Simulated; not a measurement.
# NiCr2S4, r2SCAN: a self-consistent calculation at fixed positions

Program: an electronic-structure code (development build), plane waves with its own PAW datasets. The cell is strained, with displaced atoms. It was generated, and needn't be a real material.

## Input

Lengths are in Å, energies in eV and positions fractional. Keys for the starting density, mixing and convergence are left out.

```yaml
crystal:
  lattice:
    - [0.019189, 3.384057, -0.064893]
    - [6.038999, 0.033328, -0.043402]
    - [-2.865442, 1.781608, -5.422565]
  atoms:
    - { symbol: Ni, position: [0.488517, 0.489541, 0.003334] }
    - { symbol: Cr, position: [0.247858, 0.784981, 0.534338] }
    - { symbol: Cr, position: [0.732053, 0.238028, 0.469115] }
    - { symbol: S, position: [0.890017, 0.499563, 0.268548] }
    - { symbol: S, position: [0.118879, 0.514994, 0.720625] }
    - { symbol: S, position: [0.350287, 0.950542, 0.251824] }
    - { symbol: S, position: [0.591281, 0.067534, 0.779394] }
kpoints:
  mp_grid: { grid: [6, 4, 4], shift: [0.0, 0.0, 0.0] }
magnetization:
  spin_polarized: true
scf:
  occupations: { method: tetrahedron }
hamiltonian:
  pseudopotentials: { kind: paw }
  xc: r2scan
basis:
  ecutwfc: 500
```

## Result

- Free energy: -16239.7356 eV per cell, -2319.9622 eV per atom (its zero depends on the PAW datasets)
- Valence electrons: 70
- k-points at the start of the run: 52
- Spin: collinear
- Total spin moment of the cell: about 4.0 μB

Electrons near each atom are the smooth valence density's integral over a sphere (radii in Å: Ni 1.38, Cr 1.40, S 1.32). The spheres may overlap, only waves up to 11 Å⁻¹ are summed, and the values aren't ionic charges. The spin moments are the program's own, from other spheres that don't overlap.

| Atom | Electrons | Spin moment, μB |
|---|---|---|
| Ni 1 | 17.69 | -1.25 |
| Cr 2 | 13.49 | 2.62 |
| Cr 3 | 13.50 | 2.61 |
| S 4 | 5.60 | -0.14 |
| S 5 | 5.57 | -0.12 |
| S 6 | 5.51 | -0.13 |
| S 7 | 5.48 | -0.14 |

Long-wave Fourier components of the smooth valence density, as the integral over the cell of the density times exp(-iG·r), in electrons:

| h k l | d, Å | Re | Im |
|---|---|---|---|
| 0 0 1 | 5.408 | -7.98 | -0.20 |
| 0 1 0 | 5.347 | -13.2 | -1.39 |
| 0 1 -1 | 5.197 | -15.4 | -1.71 |
| 1 0 1 | 3.264 | -10.3 | -0.81 |
| 1 0 0 | 3.193 | -14.6 | -1.98 |
| 0 1 1 | 3.142 | -17.4 | -0.45 |
| 0 1 -2 | 3.050 | -18.6 | -2.56 |
| 0 2 -1 | 3.018 | 27.4 | -0.20 |
| 1 1 0 | 2.963 | 25.6 | 1.69 |
| 1 -1 1 | 2.938 | 26.7 | 1.63 |
| 0 0 2 | 2.704 | 20.5 | -0.34 |
| 0 2 0 | 2.674 | 3.65 | 3.36 |
| 1 1 1 | 2.655 | -9.42 | 1.82 |
| 1 -1 2 | 2.600 | 3.67 | -1.83 |

This state isn't known to be the ground state.
